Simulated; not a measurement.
# CuHo, PBE: a self-consistent calculation at fixed positions

Program: an electronic-structure code (development build), plane waves with its own PAW datasets. The cell matches entry 1524194 of the Crystallography Open Database, at 1.026 times its volume per atom.

## Input

Lengths are in Å, energies in eV and positions fractional. Keys for the starting density, mixing and convergence are left out.

```yaml
crystal:
  lattice:
    - [3.474886, 0.0, 0.0]
    - [0.0, 3.474886, 0.0]
    - [0.0, 0.0, 3.474886]
  atoms:
    - { symbol: Cu, position: [0.0, 0.0, 0.0] }
    - { symbol: Ho, position: [0.5, 0.5, 0.5] }
kpoints:
  mp_grid: { grid: [5, 5, 5], shift: [0.5, 0.5, 0.5] }
magnetization:
  spin_polarized: false
scf:
  occupations: { method: fermi_dirac }
  lower_state_search: "off"
hamiltonian:
  pseudopotentials: { kind: paw }
  xc: pbe
basis:
  ecutwfc: 420
```

## Result

- Free energy: -17942.6272 eV per cell, -8971.3136 eV per atom (its zero depends on the PAW datasets)
- Energy extrapolated to zero smearing: -17942.2917 eV per cell
- Valence electrons: 40
- k-points at the start of the run: 10
- Spin: not polarised

Electrons near each atom are the smooth valence density's integral over a sphere (radii in Å: Cu 1.40, Ho 1.40). The spheres may overlap, only waves up to 11 Å⁻¹ are summed, and the values aren't ionic charges.

| Atom | Electrons |
|---|---|
| Cu 1 | 18.42 |
| Ho 2 | 18.92 |

Long-wave Fourier components of the smooth valence density, as its integral over the cell times exp(-iG·r), in electrons:

| h k l | d, Å | Re | Im |
|---|---|---|---|
| 0 0 1 | 3.475 | 0.64 | 0.00 |
| 0 1 0 | 3.475 | 0.64 | 0.00 |
| 1 0 0 | 3.475 | 0.64 | 0.00 |
| 0 1 1 | 2.457 | 24.7 | 0.00 |
| 0 1 -1 | 2.457 | 24.7 | 0.00 |
| 1 0 1 | 2.457 | 24.7 | 0.00 |
| 1 0 -1 | 2.457 | 24.7 | 0.00 |
| 1 1 0 | 2.457 | 24.7 | 0.00 |
| 1 -1 0 | 2.457 | 24.7 | 0.00 |
| 1 1 1 | 2.006 | 1.79 | 0.00 |
| 1 1 -1 | 2.006 | 1.79 | 0.00 |
| 1 -1 1 | 2.006 | 1.79 | 0.00 |
| 1 -1 -1 | 2.006 | 1.79 | 0.00 |
| 0 0 2 | 1.737 | 17.8 | 0.00 |

This state isn't known to be the ground state.
